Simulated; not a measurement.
# Zn6La2Ge3, PBE with spin-orbit coupling: a self-consistent calculation at fixed positions

Program: an electronic-structure code (development build), plane waves with its own PAW datasets. The cell is a known structure type with other elements put in, then strained and with its atoms displaced. It was generated, and needn't be a real material.

## Input

Lengths are in Å, energies in eV and positions fractional. Keys for the starting density, mixing and convergence are left out.

```yaml
crystal:
  lattice:
    - [7.434022, 0.003517, -0.022689]
    - [-3.713965, 6.493662, -0.006086]
    - [-0.012077, -0.010713, 3.972725]
  atoms:
    - { symbol: Zn, position: [0.24262, 0.997698, 0.073862] }
    - { symbol: Zn, position: [0.811512, 0.833625, 0.006911] }
    - { symbol: Zn, position: [0.007035, 0.20021, 0.977423] }
    - { symbol: La, position: [0.33772, 0.658998, 0.009636] }
    - { symbol: La, position: [0.634588, 0.328212, 0.974639] }
    - { symbol: Ge, position: [0.367923, 0.960585, 0.470946] }
    - { symbol: Ge, position: [0.652264, 0.651009, 0.445641] }
    - { symbol: Ge, position: [0.006729, 0.388635, 0.557296] }
    - { symbol: Zn, position: [0.744521, 0.003593, 0.555571] }
    - { symbol: Zn, position: [0.276498, 0.309793, 0.550696] }
    - { symbol: Zn, position: [0.996025, 0.687674, 0.527113] }
kpoints:
  mp_grid: { grid: [3, 3, 5], shift: [0.5, 0.5, 0.5] }
magnetization:
  noncollinear: true
  spin_orbit: true
scf:
  occupations: { method: fermi_dirac, width: 0.0466 }
hamiltonian:
  pseudopotentials: { kind: paw_fr }
  xc: pbe
basis:
  ecutwfc: 420
```

## Result

- Free energy: -45310.4300 eV per cell, -4119.1300 eV per atom (its zero depends on the PAW datasets)
- Energy extrapolated to zero smearing: -45310.4223 eV per cell
- Valence electrons: 136
- k-points at the start of the run: 23
- Spin: spinor wavefunctions, with every site's spin moment under 0.01 μB

Electrons near each atom are the smooth valence density's integral over a sphere (radii in Å: Zn 1.40, La 1.40, Ge 1.40). The spheres may overlap, only waves up to 11 Å⁻¹ are summed, and the values aren't ionic charges.

| Atom | Electrons |
|---|---|
| Zn 1 | 11.96 |
| Zn 2 | 11.76 |
| Zn 3 | 11.73 |
| La 4 | 8.41 |
| La 5 | 8.32 |
| Ge 6 | 13.71 |
| Ge 7 | 13.45 |
| Ge 8 | 13.52 |
| Zn 9 | 11.55 |
| Zn 10 | 11.39 |
| Zn 11 | 11.52 |

Long-wave Fourier components of the smooth valence density, as its integral over the cell times exp(-iG·r), in electrons:

| h k l | d, Å | Re | Im |
|---|---|---|---|
| 0 1 0 | 6.495 | 9.01 | 3.86 |
| 1 0 0 | 6.455 | 10.9 | -1.31 |
| 1 -1 0 | 6.450 | 7.17 | 5.02 |
| 0 0 1 | 3.973 | -20.0 | 3.35 |
| 1 1 0 | 3.743 | -21.0 | -13.3 |
| 1 -2 0 | 3.740 | -18.4 | -10.4 |
| 2 -1 0 | 3.717 | -16.9 | 26.7 |
| 0 1 -1 | 3.397 | 2.24 | 0.22 |
| 1 0 -1 | 3.395 | 5.82 | -9.47 |
| 1 -1 -1 | 3.386 | 19.7 | 1.43 |
| 0 1 1 | 3.381 | 21.2 | -10.1 |
| 1 -1 1 | 3.378 | -0.18 | -4.11 |
| 1 0 1 | 3.371 | -0.47 | 7.53 |
| 0 2 0 | 3.248 | -3.57 | 6.97 |

This state isn't known to be the ground state.
